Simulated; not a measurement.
# GaNV3, HSE06: a self-consistent calculation at fixed positions

Program: an electronic-structure code (development build), plane waves with its own PAW datasets. The cell is a known structure type with other elements put in, then strained and with its atoms displaced. It was generated, and needn't be a real material.

## Input

Lengths are in Å, energies in eV and positions fractional. Keys for the starting density, mixing and convergence are left out.

```yaml
crystal:
  lattice:
    - [3.995822, 0.03495, 0.023086]
    - [0.03495, 3.965532, 0.026237]
    - [0.023086, 0.026237, 3.993027]
  atoms:
    - { symbol: Ga, position: [0.005973, 0.01786, 0.030116], spin: 0.0 }
    - { symbol: "N", position: [0.521881, 0.498608, 0.473813], spin: 0.0 }
    - { symbol: V, position: [0.500338, 0.463233, 0.97406], spin: 2.0 }
    - { symbol: V, position: [0.990089, 0.466245, 0.509885], spin: 2.0 }
    - { symbol: V, position: [0.490303, 0.987411, 0.533058], spin: 2.0 }
kpoints:
  mp_grid: { grid: [5, 5, 5], shift: [0, 0, 0] }
magnetization:
  spin_polarized: true
scf:
  occupations: { method: fermi_dirac }
hamiltonian:
  pseudopotentials: { kind: paw }
  xc: hse06
basis:
  ecutwfc: 420
```

## Result

- Free energy: -12903.6848 eV per cell, -2580.7370 eV per atom (its zero depends on the PAW datasets)
- Energy extrapolated to zero smearing: -12903.6551 eV per cell
- Valence electrons: 57
- k-points at the start of the run: 63
- Spin: collinear
- Total spin moment of the cell: about 1.6 μB

Electrons near each atom are the smooth valence density's integral over a sphere (radii in Å: Ga 1.40, N 1.02, V 1.40). The spheres may overlap, only waves up to 11 Å⁻¹ are summed, and the values aren't ionic charges. The spin moments are the program's own, from other spheres that don't overlap.

| Atom | Electrons | Spin moment, μB |
|---|---|---|
| Ga 1 | 12.25 | -0.03 |
| N 2 | 5.26 | -0.02 |
| V 3 | 12.61 | 1.39 |
| V 4 | 12.66 | 1.26 |
| V 5 | 12.60 | -1.44 |

Long-wave Fourier components of the smooth valence density, as its integral over the cell times exp(-iG·r), in electrons:

| h k l | d, Å | Re | Im |
|---|---|---|---|
| 1 0 0 | 3.995 | -3.48 | 0.18 |
| 0 0 1 | 3.993 | -3.53 | 1.71 |
| 0 1 0 | 3.965 | -3.04 | -4.82 |
| 1 0 1 | 2.840 | 3.89 | -4.40 |
| 1 1 0 | 2.839 | 4.12 | -3.26 |
| 0 1 1 | 2.832 | 4.22 | -2.90 |
| 1 0 -1 | 2.808 | 3.71 | 2.82 |
| 0 1 -1 | 2.795 | 4.00 | -0.51 |
| 1 -1 0 | 2.790 | 3.85 | -0.34 |
| 1 1 1 | 2.333 | 24.1 | 0.87 |
| 1 1 -1 | 2.295 | 24.2 | 5.97 |
| 1 -1 -1 | 2.288 | 24.0 | 0.93 |
| 1 -1 1 | 2.286 | 24.4 | -4.25 |
| 2 0 0 | 1.998 | 26.0 | 0.28 |

This state isn't known to be the ground state. A hybrid can settle in a wrong state on a partly filled d or f shell, so these values are doubtful.
